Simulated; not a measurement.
# Ba3Zn2Te4, a composed functional: a self-consistent calculation at fixed positions

Program: an electronic-structure code (development build), plane waves with its own PAW datasets. The cell is a known structure type with other elements put in, at an estimated volume. It was generated, and needn't be a real material.

## Input

Lengths are in Å, energies in eV and positions fractional. Keys for the starting density, mixing and convergence are left out.

```yaml
crystal:
  lattice:
    - [0.0, 4.84771, 0.0]
    - [8.881293, -2.423855, 0.0]
    - [2.893139, 0.0, -7.084479]
  atoms:
    - { symbol: Ba, position: [0.14194, 0.28388, 0.40969] }
    - { symbol: Ba, position: [0.85806, 0.71612, 0.59031] }
    - { symbol: Ba, position: [0.0, 0.0, 0.0] }
    - { symbol: Zn, position: [0.33167, 0.66334, 0.97174] }
    - { symbol: Zn, position: [0.66833, 0.33666, 0.02826] }
    - { symbol: Te, position: [0.20771, 0.41542, 0.80346] }
    - { symbol: Te, position: [0.79229, 0.58458, 0.19654] }
    - { symbol: Te, position: [0.49775, 0.9955, 0.68486] }
    - { symbol: Te, position: [0.50225, 0.0045, 0.31514] }
kpoints:
  mp_grid: { grid: [3, 1, 2], shift: [0, 0, 0] }
magnetization:
  spin_polarized: false
scf:
  occupations: { method: fermi_dirac }
hamiltonian:
  pseudopotentials: { kind: paw }
  xc: { exchange: pbesol, correlation: pbesol, exx: { coeff: 0.393 } }
basis:
  ecutwfc: 420
```

## Result

The hybrid ran on the mesh above. Its free energy and density were then corrected to a 4×3×3 mesh, by adding the change that a PBEsol run showed between the two meshes.

- Free energy: -52093.2878 eV per cell, -5788.1431 eV per atom (its zero depends on the PAW datasets)
- Valence electrons: 118
- k-points at the start of the run: 4
- Spin: not polarised

Electrons near each atom are the smooth valence density's integral over a sphere (radii in Å: Ba 1.40, Zn 1.40, Te 1.40). The spheres may overlap, only waves up to 11 Å⁻¹ are summed, and the values aren't ionic charges.

| Atom | Electrons |
|---|---|
| Ba 1 | 7.32 |
| Ba 2 | 7.32 |
| Ba 3 | 7.36 |
| Zn 4 | 11.05 |
| Zn 5 | 11.05 |
| Te 6 | 14.14 |
| Te 7 | 14.14 |
| Te 8 | 14.22 |
| Te 9 | 14.22 |

Long-wave Fourier components of the smooth valence density, as its integral over the cell times exp(-iG·r), in electrons:

| h k l | d, Å | Re | Im |
|---|---|---|---|
| 0 1 0 | 8.222 | -2.77 | 0.00 |
| 0 0 1 | 7.085 | 14.6 | 0.00 |
| 0 1 1 | 6.783 | -18.6 | 0.00 |
| 1 0 0 | 4.650 | -15.2 | 0.00 |
| 1 -1 0 | 4.650 | -15.2 | 0.00 |
| 0 1 -1 | 4.579 | -21.3 | 0.00 |
| 0 2 1 | 4.338 | -16.3 | 0.00 |
| 0 2 0 | 4.111 | 21.8 | 0.00 |
| 1 0 1 | 4.093 | 22.1 | 0.00 |
| 1 -1 -1 | 4.093 | 22.1 | 0.00 |
| 0 1 2 | 3.820 | 5.21 | 0.00 |
| 1 0 -1 | 3.710 | -18.1 | 0.00 |
| 1 -1 1 | 3.710 | -18.1 | 0.00 |
| 1 1 0 | 3.631 | -22.6 | 0.00 |

This state isn't known to be the ground state.
